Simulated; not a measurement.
# La2Cu2Si2, a composed functional: a self-consistent calculation at fixed positions

Program: an electronic-structure code (development build), plane waves with its own PAW datasets. The cell matches entry 1542213 of the Crystallography Open Database, at 0.967 times its volume per atom.

## Input

Lengths are in Å, energies in eV and positions fractional. Keys for the starting density, mixing and convergence are left out.

```yaml
crystal:
  lattice:
    - [4.21737198, 0.0, 0.0]
    - [-2.10868599, 3.65235291, 0.0]
    - [0.0, 0.0, 8.06294282]
  atoms:
    - { symbol: La, position: [0.0, 0.0, 0.0] }
    - { symbol: La, position: [0.0, 0.0, 0.5] }
    - { symbol: Cu, position: [0.3333, 0.6667, 0.25] }
    - { symbol: Cu, position: [0.6666, 0.3333, 0.75] }
    - { symbol: Si, position: [0.3333, 0.6667, 0.75] }
    - { symbol: Si, position: [0.6666, 0.3333, 0.25] }
kpoints:
  mp_grid: { grid: [5, 5, 3], shift: [0.0, 0.0, 0.0] }
magnetization:
  spin_polarized: false
scf:
  occupations: { method: gaussian, width: 0.0756 }
  lower_state_search: "off"
hamiltonian:
  pseudopotentials: { kind: paw }
  xc:
    exchange: { pbe: { weight: 1.0, kappa: 0.858, mu: 0.2733 } }
    correlation: pbe
basis:
  ecutwfc: 420
```

## Result

- Free energy: -27198.6111 eV per cell, -4533.1019 eV per atom (its zero depends on the PAW datasets)
- Energy extrapolated to zero smearing: -27198.6088 eV per cell
- Valence electrons: 68
- k-points at the start of the run: 18
- Spin: not polarised

Electrons near each atom are the smooth valence density's integral over a sphere (radii in Å: La 1.40, Cu 1.40, Si 1.40). The spheres may overlap, only waves up to 11 Å⁻¹ are summed, and the values aren't ionic charges.

| Atom | Electrons |
|---|---|
| La 1 | 8.27 |
| La 2 | 8.27 |
| Cu 3 | 18.69 |
| Cu 4 | 18.69 |
| Si 5 | 3.48 |
| Si 6 | 3.48 |

Long-wave Fourier components of the smooth valence density, as its integral over the cell times exp(-iG·r), in electrons:

| h k l | d, Å | Re | Im |
|---|---|---|---|
| 0 0 2 | 4.032 | -24.6 | 0.00 |
| 0 1 0 | 3.652 | -6.82 | 0.00 |
| 1 0 0 | 3.652 | -6.83 | -0.01 |
| 1 -1 0 | 3.652 | -6.83 | -0.01 |
| 0 1 1 | 3.327 | 23.8 | 0.00 |
| 0 1 -1 | 3.327 | -23.8 | 0.00 |
| 1 0 1 | 3.327 | -23.8 | -0.01 |
| 1 0 -1 | 3.327 | 23.8 | 0.01 |
| 1 -1 1 | 3.327 | 23.8 | 0.01 |
| 1 -1 -1 | 3.327 | -23.8 | -0.01 |
| 0 1 2 | 2.707 | 21.2 | 0.00 |
| 0 1 -2 | 2.707 | 21.2 | 0.00 |
| 1 0 2 | 2.707 | 21.2 | 0.00 |
| 1 0 -2 | 2.707 | 21.2 | 0.00 |

This state isn't known to be the ground state.
